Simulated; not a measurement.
# O4Zr2, r2SCAN: a self-consistent calculation at fixed positions

Program: an electronic-structure code (development build), plane waves with its own PAW datasets. The cell matches entry 1525705 of the Crystallography Open Database, at 1.000 times its volume per atom.

## Input

Lengths are in Å, energies in eV and positions fractional. Keys for the starting density, mixing and convergence are left out.

```yaml
crystal:
  lattice:
    - [3.5781, 0.0, 0.0]
    - [0.0, 3.5781, 0.0]
    - [0.0, 0.0, 5.1623]
  atoms:
    - { symbol: O, position: [0.0, 0.5, 0.0484] }
    - { symbol: O, position: [0.0, 0.5, 0.5484] }
    - { symbol: O, position: [0.5, 0.0, 0.4516] }
    - { symbol: O, position: [0.5, 0.0, 0.9516] }
    - { symbol: Zr, position: [0.0, 0.0, 0.0] }
    - { symbol: Zr, position: [0.5, 0.5, 0.5] }
kpoints:
  mp_grid: { grid: [5, 5, 4], shift: [0.5, 0.5, 0.5] }
magnetization:
  spin_polarized: false
scf:
  occupations: { method: methfessel_paxton, width: 0.1552 }
  lower_state_search: "off"
hamiltonian:
  pseudopotentials: { kind: paw }
  xc: r2scan
basis:
  ecutwfc: 500
```

## Result

- Free energy: -10666.0884 eV per cell, -1777.6814 eV per atom (its zero depends on the PAW datasets)
- Energy extrapolated to zero smearing: -10666.0884 eV per cell
- Valence electrons: 48
- k-points at the start of the run: 12
- Spin: not polarised

Electrons near each atom are the smooth valence density's integral over a sphere (radii in Å: O 0.95, Zr 1.40). The spheres may overlap, only waves up to 11 Å⁻¹ are summed, and the values aren't ionic charges.

| Atom | Electrons |
|---|---|
| O 1 | 6.06 |
| O 2 | 6.06 |
| O 3 | 6.06 |
| O 4 | 6.06 |
| Zr 5 | 11.99 |
| Zr 6 | 11.99 |

Long-wave Fourier components of the smooth valence density, as its integral over the cell times exp(-iG·r), in electrons:

| h k l | d, Å | Re | Im |
|---|---|---|---|
| 0 1 1 | 2.941 | 11.6 | 0.00 |
| 0 1 -1 | 2.941 | 11.6 | 0.00 |
| 1 0 1 | 2.941 | 11.6 | 0.00 |
| 1 0 -1 | 2.941 | 11.6 | 0.00 |
| 0 0 2 | 2.581 | 23.9 | 0.00 |
| 1 1 0 | 2.530 | -6.77 | 0.00 |
| 1 -1 0 | 2.530 | -6.77 | 0.00 |
| 0 1 2 | 2.093 | 0.00 | 7.62 |
| 0 1 -2 | 2.093 | 0.00 | -7.62 |
| 1 0 2 | 2.093 | 0.00 | -7.62 |
| 1 0 -2 | 2.093 | 0.00 | 7.62 |
| 1 1 2 | 1.807 | -3.53 | 0.00 |
| 1 1 -2 | 1.807 | -3.53 | 0.00 |
| 1 -1 2 | 1.807 | -3.53 | 0.00 |

This state isn't known to be the ground state.
